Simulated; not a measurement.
# Cd4Ge4Li8S16, a composed functional: a self-consistent calculation at fixed positions

Program: an electronic-structure code (development build), plane waves with its own PAW datasets. The cell is a slab in vacuum. It was generated, and needn't be a real material.

## Input

Lengths are in Å, energies in eV and positions fractional. Keys for the starting density, mixing and convergence are left out.

```yaml
crystal:
  lattice:
    - [6.363188, 0.0, 0.0]
    - [0.083361, -6.839432, 0.0]
    - [0.0, 0.0, 23.159842]
  atoms:
    - { symbol: Cd, position: [0.383533, 0.845694, 0.300351] }
    - { symbol: Cd, position: [0.369326, 0.844315, 0.633842] }
    - { symbol: Cd, position: [0.864685, 0.14819, 0.13399] }
    - { symbol: Cd, position: [0.869836, 0.148552, 0.46661] }
    - { symbol: Ge, position: [0.378054, 0.822301, 0.12915] }
    - { symbol: Ge, position: [0.35898, 0.833243, 0.465535] }
    - { symbol: Ge, position: [0.883376, 0.16739, 0.29813] }
    - { symbol: Ge, position: [0.873511, 0.188526, 0.631062] }
    - { symbol: Li, position: [0.876837, 0.688097, 0.214683] }
    - { symbol: Li, position: [0.852109, 0.680107, 0.554264] }
    - { symbol: Li, position: [0.400611, 0.331625, 0.215671] }
    - { symbol: Li, position: [0.375609, 0.34114, 0.547518] }
    - { symbol: Li, position: [0.881387, 0.673277, 0.041217] }
    - { symbol: Li, position: [0.880522, 0.678125, 0.380532] }
    - { symbol: Li, position: [0.375206, 0.336446, 0.04923] }
    - { symbol: Li, position: [0.370868, 0.337416, 0.386735] }
    - { symbol: S, position: [0.753304, 0.889343, 0.292467] }
    - { symbol: S, position: [0.749157, 0.871542, 0.638454] }
    - { symbol: S, position: [0.283472, 0.139135, 0.131321] }
    - { symbol: S, position: [0.252796, 0.146769, 0.464942] }
    - { symbol: S, position: [0.265016, 0.664637, 0.210698] }
    - { symbol: S, position: [0.238761, 0.681367, 0.540091] }
    - { symbol: S, position: [0.736213, 0.357925, 0.225033] }
    - { symbol: S, position: [0.750655, 0.351472, 0.553335] }
    - { symbol: S, position: [0.243092, 0.665993, 0.053394] }
    - { symbol: S, position: [0.254917, 0.682424, 0.387991] }
    - { symbol: S, position: [0.758421, 0.318159, 0.039212] }
    - { symbol: S, position: [0.749373, 0.343821, 0.368768] }
    - { symbol: S, position: [0.712077, 0.792823, 0.129476] }
    - { symbol: S, position: [0.707991, 0.821474, 0.47071] }
    - { symbol: S, position: [0.22572, 0.203746, 0.297522] }
    - { symbol: S, position: [0.207441, 0.227254, 0.63604] }
kpoints:
  mp_grid: { grid: [3, 3, 1], shift: [0.0, 0.5, 0.0] }
magnetization:
  spin_polarized: false
scf:
  occupations: { method: fermi_dirac }
  lower_state_search: "off"
hamiltonian:
  pseudopotentials: { kind: paw }
  xc: { exchange: r2scan, correlation: pbe }
basis:
  ecutwfc: 500
```

## Result

- Free energy: -66442.9927 eV per cell, -2076.3435 eV per atom (its zero depends on the PAW datasets)
- Energy extrapolated to zero smearing: -66442.8239 eV per cell
- Valence electrons: 256
- k-points at the start of the run: 5
- Spin: not polarised

Electrons near each atom are the smooth valence density's integral over a sphere (radii in Å: Cd 1.40, Ge 1.40, Li 1.40, S 1.32). The spheres may overlap, only waves up to 11 Å⁻¹ are summed, and the values aren't ionic charges.

| Atom | Electrons |
|---|---|
| Cd 1 | 18.78 |
| Cd 2 | 18.55 |
| Cd 3 | 18.59 |
| Cd 4 | 18.72 |
| Ge 5 | 13.33 |
| Ge 6 | 13.43 |
| Ge 7 | 13.46 |
| Ge 8 | 13.06 |
| Li 9 | 2.90 |
| Li 10 | 2.93 |
| Li 11 | 3.11 |
| Li 12 | 2.82 |
| Li 13 | 2.66 |
| Li 14 | 2.72 |
| Li 15 | 2.69 |
| Li 16 | 2.86 |
| S 17 | 5.61 |
| S 18 | 5.35 |
| S 19 | 5.39 |
| S 20 | 5.47 |
| S 21 | 5.40 |
| S 22 | 5.47 |
| S 23 | 5.40 |
| S 24 | 5.43 |
| S 25 | 5.37 |
| S 26 | 5.50 |
| S 27 | 5.17 |
| S 28 | 5.43 |
| S 29 | 5.51 |
| S 30 | 5.47 |
| S 31 | 5.45 |
| S 32 | 5.37 |

Long-wave Fourier components of the smooth valence density, as the integral over the cell of the density times exp(-iG·r), in electrons:

| h k l | d, Å | Re | Im |
|---|---|---|---|
| 0 0 1 | 23.160 | -66.7 | -81.9 |
| 0 0 2 | 11.580 | 9.34 | -53.7 |
| 0 0 3 | 7.720 | 1.43 | 0.67 |
| 0 1 0 | 6.839 | 54.2 | 0.29 |
| 0 1 1 | 6.559 | -24.1 | -15.1 |
| 0 1 -1 | 6.559 | -21.6 | 12.7 |
| 1 0 0 | 6.363 | -2.35 | 1.05 |
| 1 0 1 | 6.135 | 3.44 | 5.07 |
| 1 0 -1 | 6.135 | -3.40 | 2.64 |
| 0 1 2 | 5.889 | -6.21 | -16.7 |
| 0 1 -2 | 5.889 | -6.99 | 10.8 |
| 0 0 4 | 5.790 | -30.8 | -6.85 |
| 1 0 2 | 5.576 | 8.07 | 4.15 |
| 1 0 -2 | 5.576 | 4.31 | 2.87 |

This state isn't known to be the ground state.
